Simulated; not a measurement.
# I4Be2Cl, r2SCAN: a self-consistent calculation at fixed positions

Program: an electronic-structure code (development build), plane waves with its own PAW datasets. The cell is a crystal's, with a point defect. It was generated, and needn't be a real material.

## Input

Lengths are in Å, energies in eV and positions fractional. Keys for the starting density, mixing and convergence are left out.

```yaml
crystal:
  lattice:
    - [-0.015497, 0.000566, 6.251446]
    - [6.304747, -0.084652, -0.015471]
    - [3.080627, 5.926173, -3.132928]
  atoms:
    - { symbol: I, position: [0.098878, 0.138111, 0.215551] }
    - { symbol: I, position: [0.879945, 0.900116, 0.774368] }
    - { symbol: I, position: [0.389089, 0.358894, 0.727553] }
    - { symbol: I, position: [0.604574, 0.669177, 0.188426] }
    - { symbol: Be, position: [0.260861, 0.017015, 0.009199] }
    - { symbol: Be, position: [0.753048, 0.998185, 0.030014] }
    - { symbol: Cl, position: [0.066302, 0.685391, 0.204398] }
kpoints:
  mp_grid: { grid: [3, 3, 3], shift: [0.0, 0.5, 0.0] }
magnetization:
  spin_polarized: false
scf:
  occupations: { method: fermi_dirac }
  lower_state_search: "off"
hamiltonian:
  pseudopotentials: { kind: paw }
  xc: r2scan
basis:
  ecutwfc: 500
```

## Result

- Free energy: -31383.0354 eV per cell, -4483.2908 eV per atom (its zero depends on the PAW datasets)
- Energy extrapolated to zero smearing: -31382.9599 eV per cell
- Valence electrons: 79
- k-points at the start of the run: 14
- Spin: not polarised

Electrons near each atom are the smooth valence density's integral over a sphere (radii in Å: I 1.40, Be 1.31, Cl 1.28). The spheres may overlap, only waves up to 11 Å⁻¹ are summed, and the values aren't ionic charges.

| Atom | Electrons |
|---|---|
| I 1 | 15.18 |
| I 2 | 15.09 |
| I 3 | 15.08 |
| I 4 | 15.18 |
| Be 5 | 1.48 |
| Be 6 | 1.84 |
| Cl 7 | 6.32 |

Long-wave Fourier components of the smooth valence density, as its integral over the cell times exp(-iG·r), in electrons:

| h k l | d, Å | Re | Im |
|---|---|---|---|
| 0 0 1 | 5.967 | 13.2 | -4.83 |
| 0 1 0 | 5.636 | 5.02 | 4.06 |
| 1 0 0 | 5.538 | 4.88 | -1.36 |
| 1 0 -1 | 5.537 | 5.43 | 10.2 |
| 0 1 1 | 5.513 | 12.9 | 8.25 |
| 1 -1 -1 | 4.449 | 0.85 | -3.18 |
| 1 1 0 | 4.428 | 1.28 | 4.97 |
| 1 -1 0 | 3.600 | 41.7 | 3.84 |
| 1 1 -1 | 3.588 | 40.2 | -8.10 |
| 1 -1 -2 | 3.535 | -38.5 | 7.38 |
| 1 1 1 | 3.524 | -40.1 | -2.77 |
| 0 1 -1 | 3.405 | -4.02 | 3.82 |
| 1 0 1 | 3.356 | 0.09 | -1.85 |
| 1 0 -2 | 3.356 | -1.60 | -3.00 |

This state isn't known to be the ground state.
